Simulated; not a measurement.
# Pb2Ga2S4, PBE: a self-consistent calculation at fixed positions

Program: an electronic-structure code (development build), plane waves with its own PAW datasets. The cell is a known structure type with other elements put in, then strained and with its atoms displaced. It was generated, and needn't be a real material.

## Input

Lengths are in Å, energies in eV and positions fractional. Keys for the starting density, mixing and convergence are left out.

```yaml
crystal:
  lattice:
    - [-0.091932, 5.792769, 0.003398]
    - [5.785894, -0.091932, -0.048098]
    - [2.894171, 2.847085, -5.830668]
  atoms:
    - { symbol: Pb, position: [0.025631, 0.007489, 0.008696] }
    - { symbol: Pb, position: [0.816247, 0.279114, 0.458643] }
    - { symbol: Ga, position: [0.511227, 0.495954, 0.009003] }
    - { symbol: Ga, position: [0.25801, 0.742826, 0.497756] }
    - { symbol: S, position: [0.392699, 0.362367, 0.741404] }
    - { symbol: S, position: [0.652419, 0.154836, 0.235807] }
    - { symbol: S, position: [0.879191, 0.90929, 0.74854] }
    - { symbol: S, position: [0.131226, 0.632557, 0.233894] }
kpoints:
  mp_grid: { grid: [4, 4, 3], shift: [0.5, 0.0, 0.5] }
magnetization:
  spin_polarized: false
scf:
  occupations: { method: fermi_dirac, width: 0.0964 }
  lower_state_search: "off"
hamiltonian:
  pseudopotentials: { kind: paw }
  xc: pbe
basis:
  ecutwfc: 420
```

## Result

- Free energy: -34983.9258 eV per cell, -4372.9907 eV per atom (its zero depends on the PAW datasets)
- Energy extrapolated to zero smearing: -34983.8480 eV per cell
- Valence electrons: 78
- k-points at the start of the run: 24
- Spin: not polarised

Electrons near each atom are the smooth valence density's integral over a sphere (radii in Å: Pb 1.40, Ga 1.40, S 1.32). The spheres may overlap, only waves up to 11 Å⁻¹ are summed, and the values aren't ionic charges.

| Atom | Electrons |
|---|---|
| Pb 1 | 12.31 |
| Pb 2 | 12.42 |
| Ga 3 | 11.86 |
| Ga 4 | 11.81 |
| S 5 | 5.41 |
| S 6 | 5.45 |
| S 7 | 5.39 |
| S 8 | 5.71 |

Long-wave Fourier components of the smooth valence density, as its integral over the cell times exp(-iG·r), in electrons:

| h k l | d, Å | Re | Im |
|---|---|---|---|
| 0 0 1 | 5.808 | 0.96 | -4.30 |
| 0 1 1 | 5.211 | 0.17 | 0.54 |
| 1 0 0 | 5.184 | 3.70 | -1.46 |
| 1 0 1 | 5.181 | -1.36 | -1.10 |
| 0 1 0 | 5.143 | -2.33 | -1.78 |
| 1 -1 0 | 4.158 | 0.03 | 1.03 |
| 1 1 1 | 4.029 | 0.03 | -0.60 |
| 1 -1 -1 | 3.401 | 34.2 | -18.5 |
| 1 -1 1 | 3.361 | 34.6 | 9.15 |
| 1 1 2 | 3.327 | 34.3 | -16.9 |
| 1 1 0 | 3.293 | 35.9 | 5.38 |
| 0 1 2 | 3.242 | 0.10 | 2.54 |
| 1 0 -1 | 3.220 | -5.68 | 3.05 |
| 1 0 2 | 3.217 | -2.83 | -2.25 |

This state isn't known to be the ground state.
